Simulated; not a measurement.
# Mn2K2Li2, a composed functional: a self-consistent calculation at fixed positions

Program: an electronic-structure code (development build), plane waves with its own PAW datasets. The cell is a known structure type with other elements put in, at an estimated volume. It was generated, and needn't be a real material.

## Input

Lengths are in Å, energies in eV and positions fractional. Keys for the starting density, mixing and convergence are left out.

```yaml
crystal:
  lattice:
    - [4.651935, 0.0, 0.0]
    - [0.0, 4.651935, 0.0]
    - [0.0, 0.0, 6.704954]
  atoms:
    - { symbol: Mn, position: [0.0, 0.0, 0.0] }
    - { symbol: Mn, position: [0.5, 0.5, 0.0] }
    - { symbol: K, position: [0.0, 0.5, 0.7638] }
    - { symbol: K, position: [0.5, 0.0, 0.2362] }
    - { symbol: Li, position: [0.0, 0.0, 0.5] }
    - { symbol: Li, position: [0.5, 0.5, 0.5] }
kpoints:
  mp_grid: { grid: [2, 2, 2], shift: [0, 0, 0] }
magnetization:
  spin_polarized: false
scf:
  occupations: { method: fermi_dirac }
hamiltonian:
  pseudopotentials: { kind: paw }
  xc:
    exchange: pbe
    correlation: pbe
    exx: { coeff: 0.102, omega: 0.134 }
basis:
  ecutwfc: 420
```

## Result

The hybrid ran on the mesh above. Its free energy and density were then corrected to a 4×4×3 mesh, by adding the change that a PBE run showed between the two meshes.

- Free energy: -11268.0229 eV per cell, -1878.0038 eV per atom (its zero depends on the PAW datasets)
- Valence electrons: 54
- k-points at the start of the run: 6
- Spin: not polarised

Electrons near each atom are the smooth valence density's integral over a sphere (radii in Å: Mn 1.40, K 1.40, Li 1.40). The spheres may overlap, only waves up to 11 Å⁻¹ are summed, and the values aren't ionic charges.

| Atom | Electrons |
|---|---|
| Mn 1 | 14.01 |
| Mn 2 | 14.01 |
| K 3 | 8.04 |
| K 4 | 8.04 |
| Li 5 | 2.44 |
| Li 6 | 2.44 |

Long-wave Fourier components of the smooth valence density, as its integral over the cell times exp(-iG·r), in electrons:

| h k l | d, Å | Re | Im |
|---|---|---|---|
| 0 0 1 | 6.705 | 24.0 | 0.00 |
| 0 1 1 | 3.822 | 0.00 | -11.8 |
| 0 1 -1 | 3.822 | 0.00 | 11.8 |
| 1 0 1 | 3.822 | 0.00 | 11.8 |
| 1 0 -1 | 3.822 | 0.00 | -11.8 |
| 0 0 2 | 3.353 | 14.9 | 0.00 |
| 1 1 0 | 3.289 | 14.7 | 0.00 |
| 1 -1 0 | 3.289 | 14.7 | 0.00 |
| 1 1 1 | 2.953 | 16.2 | 0.00 |
| 1 1 -1 | 2.953 | 16.2 | 0.00 |
| 1 -1 1 | 2.953 | 16.2 | 0.00 |
| 1 -1 -1 | 2.953 | 16.2 | 0.00 |
| 0 1 2 | 2.720 | 0.00 | -1.48 |
| 0 1 -2 | 2.720 | 0.00 | 1.48 |

A later search on this cell and these settings reached a state 80 meV per atom lower, so the state above isn't the ground state.
